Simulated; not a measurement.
# Br3Dy, a composed functional: a self-consistent calculation at fixed positions

Program: an electronic-structure code (development build), plane waves with its own PAW datasets. The cell is a known structure type with other elements put in, at an estimated volume. It was generated, and needn't be a real material.

## Input

Lengths are in Å, energies in eV and positions fractional. Keys for the starting density, mixing and convergence are left out.

```yaml
crystal:
  lattice:
    - [4.994468, 0.0, 0.0]
    - [0.0, 4.994468, 0.0]
    - [0.0, 0.0, 4.994468]
  atoms:
    - { symbol: Br, position: [0.0, 0.5, 0.5] }
    - { symbol: Br, position: [0.5, 0.0, 0.5] }
    - { symbol: Br, position: [0.5, 0.5, 0.0] }
    - { symbol: Dy, position: [0.0, 0.0, 0.0] }
kpoints:
  mp_grid: { grid: [4, 4, 4], shift: [0.0, 0.0, 0.0] }
magnetization:
  spin_polarized: false
scf:
  occupations: { method: fermi_dirac }
  lower_state_search: standard
hamiltonian:
  pseudopotentials: { kind: paw }
  xc: { exchange: r2scan, correlation: pbe }
basis:
  ecutwfc: 500
```

## Result

- Free energy: -18994.4255 eV per cell, -4748.6064 eV per atom (its zero depends on the PAW datasets)
- Energy extrapolated to zero smearing: -18994.2115 eV per cell
- Valence electrons: 41
- k-points at the start of the run: 36 (the crystal's symmetry wasn't imposed)
- Spin: not polarised

Electrons near each atom are the smooth valence density's integral over a sphere (radii in Å: Br 1.40, Dy 1.40). The spheres may overlap, only waves up to 11 Å⁻¹ are summed, and the values aren't ionic charges.

| Atom | Electrons |
|---|---|
| Br 1 | 6.05 |
| Br 2 | 6.05 |
| Br 3 | 6.05 |
| Dy 4 | 17.44 |

Long-wave Fourier components of the smooth valence density, as its integral over the cell times exp(-iG·r), in electrons:

| h k l | d, Å | Re | Im |
|---|---|---|---|
| 0 0 1 | 4.995 | 10.8 | 0.00 |
| 0 1 0 | 4.995 | 10.8 | 0.00 |
| 1 0 0 | 4.995 | 10.8 | 0.00 |
| 0 1 1 | 3.532 | 10.1 | 0.00 |
| 0 1 -1 | 3.532 | 10.1 | 0.00 |
| 1 0 1 | 3.532 | 10.1 | 0.00 |
| 1 0 -1 | 3.532 | 10.1 | 0.00 |
| 1 1 0 | 3.532 | 10.1 | 0.00 |
| 1 -1 0 | 3.532 | 10.1 | 0.00 |
| 1 1 1 | 2.884 | 20.2 | 0.00 |
| 1 1 -1 | 2.884 | 20.2 | 0.00 |
| 1 -1 1 | 2.884 | 20.2 | 0.00 |
| 1 -1 -1 | 2.884 | 20.2 | 0.00 |
| 0 0 2 | 2.497 | 16.5 | 0.00 |

This state isn't known to be the ground state.
